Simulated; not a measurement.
# AlNa3Br6, PBE: a self-consistent calculation at fixed positions

Program: an electronic-structure code (development build), plane waves with its own PAW datasets. The cell is a known structure type with other elements put in, then strained and with its atoms displaced. It was generated, and needn't be a real material.

## Input

Lengths are in Å, energies in eV and positions fractional. Keys for the starting density, mixing and convergence are left out.

```yaml
crystal:
  lattice:
    - [0.087217, 6.788043, 0.161574]
    - [3.183013, -3.236064, 4.747316]
    - [3.622835, 3.323374, -4.996795]
  atoms:
    - { symbol: Al, position: [0.00804, 0.004745, 0.99257] }
    - { symbol: Na, position: [0.502076, 0.491111, 0.494444] }
    - { symbol: Na, position: [0.749852, 0.248612, 0.74617] }
    - { symbol: Na, position: [0.239857, 0.745047, 0.249022] }
    - { symbol: Br, position: [0.234323, 0.218444, 0.773398] }
    - { symbol: Br, position: [0.779137, 0.773824, 0.223572] }
    - { symbol: Br, position: [0.216544, 0.225425, 0.21971] }
    - { symbol: Br, position: [0.784724, 0.766915, 0.770418] }
    - { symbol: Br, position: [0.792833, 0.228304, 0.217937] }
    - { symbol: Br, position: [0.221695, 0.767161, 0.760239] }
kpoints:
  mp_grid: { grid: [3, 4, 3], shift: [0.5, 0.0, 0.0] }
magnetization:
  spin_polarized: false
scf:
  occupations: { method: fermi_dirac, width: 0.019 }
  lower_state_search: "off"
hamiltonian:
  pseudopotentials: { kind: paw }
  xc: pbe
basis:
  ecutwfc: 420
```

## Result

- Free energy: -21702.5850 eV per cell, -2170.2585 eV per atom (its zero depends on the PAW datasets)
- Energy extrapolated to zero smearing: -21702.5850 eV per cell
- Valence electrons: 72
- k-points at the start of the run: 19
- Spin: not polarised

Electrons near each atom are the smooth valence density's integral over a sphere (radii in Å: Al 1.40, Na 1.40, Br 1.40). The spheres may overlap, only waves up to 11 Å⁻¹ are summed, and the values aren't ionic charges.

| Atom | Electrons |
|---|---|
| Al 1 | 4.14 |
| Na 2 | 8.46 |
| Na 3 | 8.09 |
| Na 4 | 8.09 |
| Br 5 | 6.37 |
| Br 6 | 6.30 |
| Br 7 | 6.39 |
| Br 8 | 6.36 |
| Br 9 | 6.42 |
| Br 10 | 6.39 |

Long-wave Fourier components of the smooth valence density, as its integral over the cell times exp(-iG·r), in electrons:

| h k l | d, Å | Re | Im |
|---|---|---|---|
| 0 0 1 | 5.797 | -1.27 | -0.03 |
| 1 0 0 | 5.721 | 0.72 | -0.15 |
| 1 -1 1 | 5.468 | 0.57 | 0.20 |
| 0 1 0 | 5.414 | -1.79 | -0.37 |
| 0 1 -1 | 4.939 | 4.73 | -0.82 |
| 1 0 1 | 4.867 | 4.78 | -0.93 |
| 1 -1 0 | 4.732 | 4.41 | -1.12 |
| 1 0 -1 | 3.571 | 15.1 | 0.75 |
| 1 -1 2 | 3.498 | 15.3 | 1.34 |
| 1 1 0 | 3.436 | 15.0 | 0.72 |
| 0 1 1 | 3.395 | 14.8 | 0.40 |
| 2 -1 1 | 3.390 | 15.6 | 0.05 |
| 1 -2 1 | 3.281 | 15.1 | -0.05 |
| 0 1 -2 | 3.051 | -6.49 | -0.15 |

This state isn't known to be the ground state.
